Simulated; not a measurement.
# Fe2Ti4O10, PBE +U: a self-consistent calculation at fixed positions

Program: an electronic-structure code (development build), plane waves with its own PAW datasets. The cell matches entry 2002318 of the Crystallography Open Database, at 0.979 times its volume per atom.

## Input

Lengths are in Å, energies in eV and positions fractional. Keys for the starting density, mixing and convergence are left out.

```yaml
crystal:
  lattice:
    - [1.86446959, 4.87065379, 0.0]
    - [1.86446959, -4.87065379, 0.0]
    - [0.0, 0.0, -10.02028306]
  atoms:
    - { symbol: Fe, position: [0.1928, 0.8072, 0.75], spin: 4.0 }
    - { symbol: Fe, position: [0.8072, 0.1928, 0.25], spin: -4.0 }
    - { symbol: Ti, position: [0.1342, 0.8658, 0.4345], spin: 1.0 }
    - { symbol: Ti, position: [0.8658, 0.1342, 0.9345], spin: -1.0 }
    - { symbol: Ti, position: [0.8658, 0.1342, 0.5655], spin: 1.0 }
    - { symbol: Ti, position: [0.1342, 0.8658, 0.0655], spin: -1.0 }
    - { symbol: O, position: [0.7838, 0.2162, 0.75], spin: 0.0 }
    - { symbol: O, position: [0.2162, 0.7838, 0.25], spin: 0.0 }
    - { symbol: O, position: [0.0456, 0.9544, 0.8864], spin: 0.0 }
    - { symbol: O, position: [0.9544, 0.0456, 0.3864], spin: 0.0 }
    - { symbol: O, position: [0.9544, 0.0456, 0.1136], spin: 0.0 }
    - { symbol: O, position: [0.0456, 0.9544, 0.6136], spin: 0.0 }
    - { symbol: O, position: [0.3148, 0.6852, 0.9388], spin: 0.0 }
    - { symbol: O, position: [0.6852, 0.3148, 0.4388], spin: 0.0 }
    - { symbol: O, position: [0.6852, 0.3148, 0.0612], spin: 0.0 }
    - { symbol: O, position: [0.3148, 0.6852, 0.5612], spin: 0.0 }
kpoints:
  mp_grid: { grid: [5, 5, 2], shift: [0.0, 0.0, 0.5] }
magnetization:
  spin_polarized: true
scf:
  occupations: { method: fermi_dirac }
hamiltonian:
  pseudopotentials: { kind: paw }
  xc: pbe
  hubbard: { projectors: atomic, sites: [{ species: Fe, l: d, u_eff: 5.83 }] }
basis:
  ecutwfc: 420
```

## Result

- Free energy: -24645.9034 eV per cell, -1540.3690 eV per atom (its zero depends on the PAW datasets)
- Energy extrapolated to zero smearing: -24645.9033 eV per cell
- Valence electrons: 140
- k-points at the start of the run: 15
- Spin: collinear
- Total spin moment of the cell: about 0.0 μB

Electrons near each atom are the smooth valence density's integral over a sphere (radii in Å: Fe 1.40, Ti 1.40, O 0.95). The spheres may overlap, only waves up to 11 Å⁻¹ are summed, and the values aren't ionic charges. The spin moments are the program's own, from other spheres that don't overlap.

| Atom | Electrons | Spin moment, μB |
|---|---|---|
| Fe 1 | 15.64 | 3.35 |
| Fe 2 | 15.64 | -3.35 |
| Ti 3 | 12.04 | -0.02 |
| Ti 4 | 12.04 | 0.02 |
| Ti 5 | 12.04 | 0.02 |
| Ti 6 | 12.04 | -0.02 |
| O 7 | 5.76 | 0.03 |
| O 8 | 5.77 | -0.03 |
| O 9 | 5.78 | 0.01 |
| O 10 | 5.78 | -0.01 |
| O 11 | 5.78 | -0.01 |
| O 12 | 5.78 | 0.01 |
| O 13 | 5.78 | 0.02 |
| O 14 | 5.78 | -0.02 |
| O 15 | 5.78 | -0.02 |
| O 16 | 5.78 | 0.02 |

Long-wave Fourier components of the smooth valence density, as its integral over the cell times exp(-iG·r), in electrons:

| h k l | d, Å | Re | Im |
|---|---|---|---|
| 0 0 2 | 5.010 | 6.37 | 0.00 |
| 1 -1 0 | 4.871 | -31.4 | 0.00 |
| 1 -1 1 | 4.381 | 0.51 | 0.00 |
| 1 -1 -1 | 4.381 | -0.51 | 0.00 |
| 1 -1 2 | 3.492 | 17.5 | 0.00 |
| 1 -1 -2 | 3.492 | 17.5 | 0.00 |
| 0 1 0 | 3.482 | 42.7 | 0.00 |
| 1 0 0 | 3.482 | 42.7 | 0.00 |
| 0 1 1 | 3.289 | -13.7 | 0.00 |
| 0 1 -1 | 3.289 | 13.7 | 0.00 |
| 1 0 1 | 3.289 | 13.7 | 0.00 |
| 1 0 -1 | 3.289 | -13.7 | 0.00 |
| 0 1 2 | 2.860 | 0.32 | 0.00 |
| 0 1 -2 | 2.860 | 0.32 | 0.00 |

This state isn't known to be the ground state.
